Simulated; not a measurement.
# Rb3AsS3, r2SCAN: a self-consistent calculation at fixed positions

Program: an electronic-structure code (development build), plane waves with its own PAW datasets. The cell is a known structure type with other elements put in, then strained and with its atoms displaced. It was generated, and needn't be a real material.

## Input

Lengths are in Å, energies in eV and positions fractional. Keys for the starting density, mixing and convergence are left out.

```yaml
crystal:
  lattice:
    - [6.677562, -0.065543, 0.332789]
    - [-1.88906, 6.20158, -0.104766]
    - [-1.50572, -2.322223, 5.674181]
  atoms:
    - { symbol: Rb, position: [0.065585, 0.018, 0.605926] }
    - { symbol: Rb, position: [0.595017, 0.962498, 0.997637] }
    - { symbol: Rb, position: [0.964046, 0.582408, 0.976574] }
    - { symbol: As, position: [0.45054, 0.43685, 0.441919] }
    - { symbol: S, position: [0.436966, 0.399329, 0.044955] }
    - { symbol: S, position: [0.094046, 0.432284, 0.419993] }
    - { symbol: S, position: [0.462801, 0.036049, 0.481608] }
kpoints:
  mp_grid: { grid: [3, 3, 3], shift: [0.0, 0.0, 0.0] }
magnetization:
  spin_polarized: false
scf:
  occupations: { method: fermi_dirac }
  lower_state_search: "off"
hamiltonian:
  pseudopotentials: { kind: paw }
  xc: r2scan
basis:
  ecutwfc: 500
```

## Result

- Free energy: -17421.8488 eV per cell, -2488.8355 eV per atom (its zero depends on the PAW datasets)
- Energy extrapolated to zero smearing: -17421.8487 eV per cell
- Valence electrons: 60
- k-points at the start of the run: 14
- Spin: not polarised

Electrons near each atom are the smooth valence density's integral over a sphere (radii in Å: Rb 1.40, As 1.40, S 1.32). The spheres may overlap, only waves up to 11 Å⁻¹ are summed, and the values aren't ionic charges.

| Atom | Electrons |
|---|---|
| Rb 1 | 7.51 |
| Rb 2 | 7.46 |
| Rb 3 | 7.44 |
| As 4 | 13.76 |
| S 5 | 5.22 |
| S 6 | 5.24 |
| S 7 | 5.16 |

Long-wave Fourier components of the smooth valence density, as its integral over the cell times exp(-iG·r), in electrons:

| h k l | d, Å | Re | Im |
|---|---|---|---|
| 1 0 0 | 6.069 | -10.7 | -7.35 |
| 0 0 1 | 5.738 | -8.55 | -3.67 |
| 0 1 0 | 5.724 | -8.14 | -7.01 |
| 1 -1 0 | 5.291 | 7.42 | -1.79 |
| 0 1 -1 | 5.139 | 5.53 | -0.09 |
| 1 0 -1 | 5.006 | 6.23 | 3.65 |
| 1 -1 1 | 4.060 | -11.6 | -0.51 |
| 1 1 -1 | 3.797 | -18.3 | 0.62 |
| 1 -1 -1 | 3.740 | -15.7 | 1.70 |
| 1 0 1 | 3.648 | 2.86 | 17.2 |
| 1 1 0 | 3.544 | -1.86 | 11.1 |
| 0 1 1 | 3.452 | 0.04 | 15.6 |
| 2 -1 0 | 3.241 | -9.16 | -8.96 |
| 2 0 -1 | 3.104 | -9.41 | -0.34 |

This state isn't known to be the ground state.
